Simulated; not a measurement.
# Pt4Cd4Sr4, BLYP: a self-consistent calculation at fixed positions

Program: an electronic-structure code (development build), plane waves with its own PAW datasets. The cell matches entry 2240266 of the Crystallography Open Database, at 0.979 times its volume per atom.

## Input

Lengths are in Å, energies in eV and positions fractional. Keys for the starting density, mixing and convergence are left out.

```yaml
crystal:
  lattice:
    - [7.52204641, 0.0, 0.0]
    - [0.0, 4.4462178, 0.0]
    - [0.0, 0.0, 8.57813981]
  atoms:
    - { symbol: Pt, position: [0.27016, 0.25, 0.37717] }
    - { symbol: Pt, position: [0.22984, 0.75, 0.87717] }
    - { symbol: Pt, position: [0.77016, 0.25, 0.12283] }
    - { symbol: Pt, position: [0.72984, 0.75, 0.62283] }
    - { symbol: Cd, position: [0.14353, 0.25, 0.0655] }
    - { symbol: Cd, position: [0.35647, 0.75, 0.5655] }
    - { symbol: Cd, position: [0.64353, 0.25, 0.4345] }
    - { symbol: Cd, position: [0.85647, 0.75, 0.9345] }
    - { symbol: Sr, position: [0.02883, 0.25, 0.68094] }
    - { symbol: Sr, position: [0.47117, 0.75, 0.18094] }
    - { symbol: Sr, position: [0.52883, 0.25, 0.81906] }
    - { symbol: Sr, position: [0.97117, 0.75, 0.31906] }
kpoints:
  mp_grid: { grid: [3, 4, 2], shift: [0.5, 0.5, 0.0] }
magnetization:
  spin_polarized: false
scf:
  occupations: { method: fermi_dirac }
  lower_state_search: "off"
hamiltonian:
  pseudopotentials: { kind: paw }
  xc: blyp
basis:
  ecutwfc: 420
```

## Result

- Free energy: -97512.7472 eV per cell, -8126.0623 eV per atom (its zero depends on the PAW datasets)
- Energy extrapolated to zero smearing: -97512.6659 eV per cell
- Valence electrons: 192
- k-points at the start of the run: 8
- Spin: not polarised

Electrons near each atom are the smooth valence density's integral over a sphere (radii in Å: Pt 1.40, Cd 1.40, Sr 1.40). The spheres may overlap, only waves up to 11 Å⁻¹ are summed, and the values aren't ionic charges.

| Atom | Electrons |
|---|---|
| Pt 1 | 17.00 |
| Pt 2 | 17.00 |
| Pt 3 | 17.00 |
| Pt 4 | 17.00 |
| Cd 5 | 18.86 |
| Cd 6 | 18.86 |
| Cd 7 | 18.86 |
| Cd 8 | 18.86 |
| Sr 9 | 8.10 |
| Sr 10 | 8.10 |
| Sr 11 | 8.10 |
| Sr 12 | 8.10 |

Long-wave Fourier components of the smooth valence density, as its integral over the cell times exp(-iG·r), in electrons:

| h k l | d, Å | Re | Im |
|---|---|---|---|
| 1 0 1 | 5.656 | 33.1 | 0.00 |
| 1 0 -1 | 5.656 | 33.1 | 0.00 |
| 0 0 2 | 4.289 | 28.7 | 0.00 |
| 0 1 1 | 3.947 | -40.5 | 0.00 |
| 0 1 -1 | 3.947 | 40.5 | 0.00 |
| 2 0 0 | 3.761 | -43.0 | 0.00 |
| 1 0 2 | 3.726 | 13.1 | 0.00 |
| 1 0 -2 | 3.726 | -13.1 | 0.00 |
| 1 1 1 | 3.495 | -5.59 | 0.00 |
| 1 1 -1 | 3.495 | -5.59 | 0.00 |
| 1 -1 1 | 3.495 | 5.59 | 0.00 |
| 1 -1 -1 | 3.495 | 5.59 | 0.00 |
| 2 0 1 | 3.445 | -7.38 | 0.00 |
| 2 0 -1 | 3.445 | 7.38 | 0.00 |

This state isn't known to be the ground state.
